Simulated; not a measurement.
# S2CuSc, r2SCAN: a self-consistent calculation at fixed positions

Program: an electronic-structure code (development build), plane waves with its own PAW datasets. The cell matches entry 1527295 of the Crystallography Open Database, at 1.005 times its volume per atom.

## Input

Lengths are in Å, energies in eV and positions fractional. Keys for the starting density, mixing and convergence are left out.

```yaml
crystal:
  lattice:
    - [1.869687, 3.238391, 0.0]
    - [-1.869687, 3.238391, 0.0]
    - [0.0, 0.0, 6.107923]
  atoms:
    - { symbol: S, position: [0.3333, 0.3334, 0.776] }
    - { symbol: S, position: [0.6667, 0.6666, 0.2542] }
    - { symbol: Cu, position: [0.3333, 0.3334, 0.4126] }
    - { symbol: Sc, position: [0.0, 0.0, 0.0] }
kpoints:
  mp_grid: { grid: [6, 6, 3], shift: [0.0, 0.0, 0.0] }
magnetization:
  spin_polarized: false
scf:
  occupations: { method: fermi_dirac, width: 0.0191 }
  lower_state_search: "off"
hamiltonian:
  pseudopotentials: { kind: paw }
  xc: r2scan
basis:
  ecutwfc: 500
```

## Result

- Free energy: -10589.4253 eV per cell, -2647.3563 eV per atom (its zero depends on the PAW datasets)
- Energy extrapolated to zero smearing: -10589.4253 eV per cell
- Valence electrons: 42
- k-points at the start of the run: 34
- Spin: not polarised

Electrons near each atom are the smooth valence density's integral over a sphere (radii in Å: S 1.32, Cu 1.40, Sc 1.40). The spheres may overlap, only waves up to 11 Å⁻¹ are summed, and the values aren't ionic charges.

| Atom | Electrons |
|---|---|
| S 1 | 5.51 |
| S 2 | 5.54 |
| Cu 3 | 18.74 |
| Sc 4 | 9.50 |

Long-wave Fourier components of the smooth valence density, as its integral over the cell times exp(-iG·r), in electrons:

| h k l | d, Å | Re | Im |
|---|---|---|---|
| 0 0 1 | 6.108 | -5.14 | -9.19 |
| 0 1 0 | 3.238 | -3.92 | -13.0 |
| 1 0 0 | 3.238 | -3.91 | -13.0 |
| 1 1 0 | 3.238 | -3.91 | 13.0 |
| 0 0 2 | 3.054 | 7.73 | 14.1 |
| 0 1 1 | 2.861 | 9.62 | 13.9 |
| 0 1 -1 | 2.861 | 14.1 | 6.38 |
| 1 0 1 | 2.861 | 9.62 | 13.9 |
| 1 0 -1 | 2.861 | 14.1 | 6.39 |
| 1 1 1 | 2.861 | 14.1 | -6.39 |
| 1 1 -1 | 2.861 | 9.62 | -13.9 |
| 0 1 2 | 2.222 | 13.0 | -10.7 |
| 0 1 -2 | 2.222 | -6.87 | 0.81 |
| 1 0 2 | 2.222 | 13.0 | -10.7 |

This state isn't known to be the ground state.
